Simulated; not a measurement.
# Rb2PtCl6, r2SCAN: a self-consistent calculation at fixed positions

Program: an electronic-structure code (development build), plane waves with its own PAW datasets. The cell is a slab in vacuum. It was generated, and needn't be a real material.

## Input

Lengths are in Å, energies in eV and positions fractional. Keys for the starting density, mixing and convergence are left out.

```yaml
crystal:
  lattice:
    - [7.181995, 0.0, 0.0]
    - [-3.717652, 6.086619, 0.0]
    - [0.0, 0.0, 16.19045]
  atoms:
    - { symbol: Rb, position: [0.468533, 0.510604, 0.253497] }
    - { symbol: Rb, position: [0.836143, 0.200605, 0.091676] }
    - { symbol: Pt, position: [0.160591, 0.823309, 0.175467] }
    - { symbol: Cl, position: [0.01045, 0.011385, 0.259192] }
    - { symbol: Cl, position: [0.453591, 0.963923, 0.259847] }
    - { symbol: Cl, position: [0.312076, 0.650041, 0.092585] }
    - { symbol: Cl, position: [0.820085, 0.658002, 0.092221] }
    - { symbol: Cl, position: [0.324367, 0.157263, 0.104921] }
    - { symbol: Cl, position: [0.95168, 0.475117, 0.27706] }
kpoints:
  mp_grid: { grid: [3, 3, 1], shift: [0.0, 0.0, 0.0] }
magnetization:
  spin_polarized: false
scf:
  occupations: { method: fermi_dirac }
  lower_state_search: "off"
hamiltonian:
  pseudopotentials: { kind: paw }
  xc: r2scan
basis:
  ecutwfc: 500
```

## Result

- Free energy: -25605.7620 eV per cell, -2845.0847 eV per atom (its zero depends on the PAW datasets)
- Energy extrapolated to zero smearing: -25605.7617 eV per cell
- Valence electrons: 78
- k-points at the start of the run: 5
- Spin: not polarised

Electrons near each atom are the smooth valence density's integral over a sphere (radii in Å: Rb 1.40, Pt 1.40, Cl 1.28). The spheres may overlap, only waves up to 11 Å⁻¹ are summed, and the values aren't ionic charges.

| Atom | Electrons |
|---|---|
| Rb 1 | 7.45 |
| Rb 2 | 7.44 |
| Pt 3 | 16.82 |
| Cl 4 | 6.14 |
| Cl 5 | 6.27 |
| Cl 6 | 6.19 |
| Cl 7 | 6.18 |
| Cl 8 | 6.21 |
| Cl 9 | 6.11 |

Long-wave Fourier components of the smooth valence density, as its integral over the cell times exp(-iG·r), in electrons:

| h k l | d, Å | Re | Im |
|---|---|---|---|
| 0 0 1 | 16.190 | 29.9 | -61.3 |
| 0 0 2 | 8.095 | -26.5 | -34.4 |
| 1 -1 0 | 6.242 | -8.95 | -12.7 |
| 1 0 0 | 6.129 | 8.65 | -14.3 |
| 0 1 0 | 6.087 | 4.34 | 12.6 |
| 1 -1 1 | 5.824 | -15.5 | 1.42 |
| 1 -1 -1 | 5.824 | 7.11 | -12.4 |
| 1 0 1 | 5.732 | -9.25 | -12.0 |
| 1 0 -1 | 5.732 | 17.2 | 1.57 |
| 0 1 1 | 5.697 | 13.6 | 0.60 |
| 0 1 -1 | 5.697 | -9.12 | 9.41 |
| 0 0 3 | 5.397 | -14.8 | 2.29 |
| 1 -1 2 | 4.943 | -7.48 | 13.1 |
| 1 -1 -2 | 4.943 | 12.1 | 1.68 |

This state isn't known to be the ground state.
